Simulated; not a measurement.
# Au4Eu2, a composed functional: a self-consistent calculation at fixed positions

Program: an electronic-structure code (development build), plane waves with its own PAW datasets. The cell is a known structure type with other elements put in, then strained and with its atoms displaced. It was generated, and needn't be a real material.

## Input

Lengths are in Å, energies in eV and positions fractional. Keys for the starting density, mixing and convergence are left out.

```yaml
crystal:
  lattice:
    - [-2.384127, 3.742738, 4.07882]
    - [4.764907, -0.003845, 0.001576]
    - [2.378074, 3.735201, -4.075435]
  atoms:
    - { symbol: Au, position: [0.255414, 0.173338, 0.965234] }
    - { symbol: Au, position: [0.599183, 0.137673, 0.263904] }
    - { symbol: Au, position: [0.751491, 0.803458, 0.093521] }
    - { symbol: Au, position: [0.344942, 0.821986, 0.767148] }
    - { symbol: Eu, position: [0.805853, 0.509987, 0.750913], spin: 7.0 }
    - { symbol: Eu, position: [0.170998, 0.519044, 0.29411], spin: 7.0 }
kpoints:
  mp_grid: { grid: [2, 3, 2], shift: [0, 0, 0] }
magnetization:
  spin_polarized: true
scf:
  occupations: { method: fermi_dirac }
hamiltonian:
  pseudopotentials: { kind: paw }
  xc:
    exchange: pbe
    correlation: pbe
    exx: { coeff: 0.269, omega: 0.157 }
basis:
  ecutwfc: 420
```

## Result

The hybrid ran on the mesh above. Its free energy and density were then corrected to a 3×5×3 mesh, by adding the change that a PBE run showed between the two meshes.

- Free energy: -70150.4226 eV per cell, -11691.7371 eV per atom (its zero depends on the PAW datasets)
- Valence electrons: 110
- k-points at the start of the run: 8
- Spin: collinear
- Total spin moment of the cell: about 14.2 μB

Electrons near each atom are the smooth valence density's integral over a sphere (radii in Å: Au 1.40, Eu 1.40). The spheres may overlap, only waves up to 11 Å⁻¹ are summed, and the values aren't ionic charges. The spin moments are the program's own, from other spheres that don't overlap.

| Atom | Electrons | Spin moment, μB |
|---|---|---|
| Au 1 | 18.09 | 0.00 |
| Au 2 | 18.06 | -0.01 |
| Au 3 | 17.95 | 0.00 |
| Au 4 | 17.95 | -0.01 |
| Eu 5 | 14.85 | 6.92 |
| Eu 6 | 14.88 | 6.89 |

Long-wave Fourier components of the smooth valence density, as the integral over the cell of the density times exp(-iG·r), in electrons:

| h k l | d, Å | Re | Im |
|---|---|---|---|
| 1 0 0 | 5.514 | -11.4 | -3.16 |
| 0 0 1 | 5.509 | 26.2 | -5.03 |
| 0 1 0 | 4.115 | 3.22 | 5.12 |
| 1 -1 -1 | 4.113 | 5.64 | -3.57 |
| 1 0 -1 | 4.078 | -11.7 | -3.19 |
| 1 -1 0 | 4.021 | -12.4 | -5.60 |
| 0 1 1 | 4.016 | 0.62 | -3.93 |
| 1 0 1 | 3.739 | 7.95 | 0.91 |
| 0 1 -1 | 2.863 | 20.6 | 4.37 |
| 2 -1 -1 | 2.863 | -19.0 | -2.85 |
| 1 1 0 | 2.863 | -23.1 | 0.56 |
| 1 -1 -2 | 2.860 | 40.0 | 12.8 |
| 2 -1 0 | 2.769 | 19.8 | 7.81 |
| 1 -1 1 | 2.769 | 33.9 | -5.44 |

This state isn't known to be the ground state. The atoms' spin moments are those before the correction to the finer mesh.
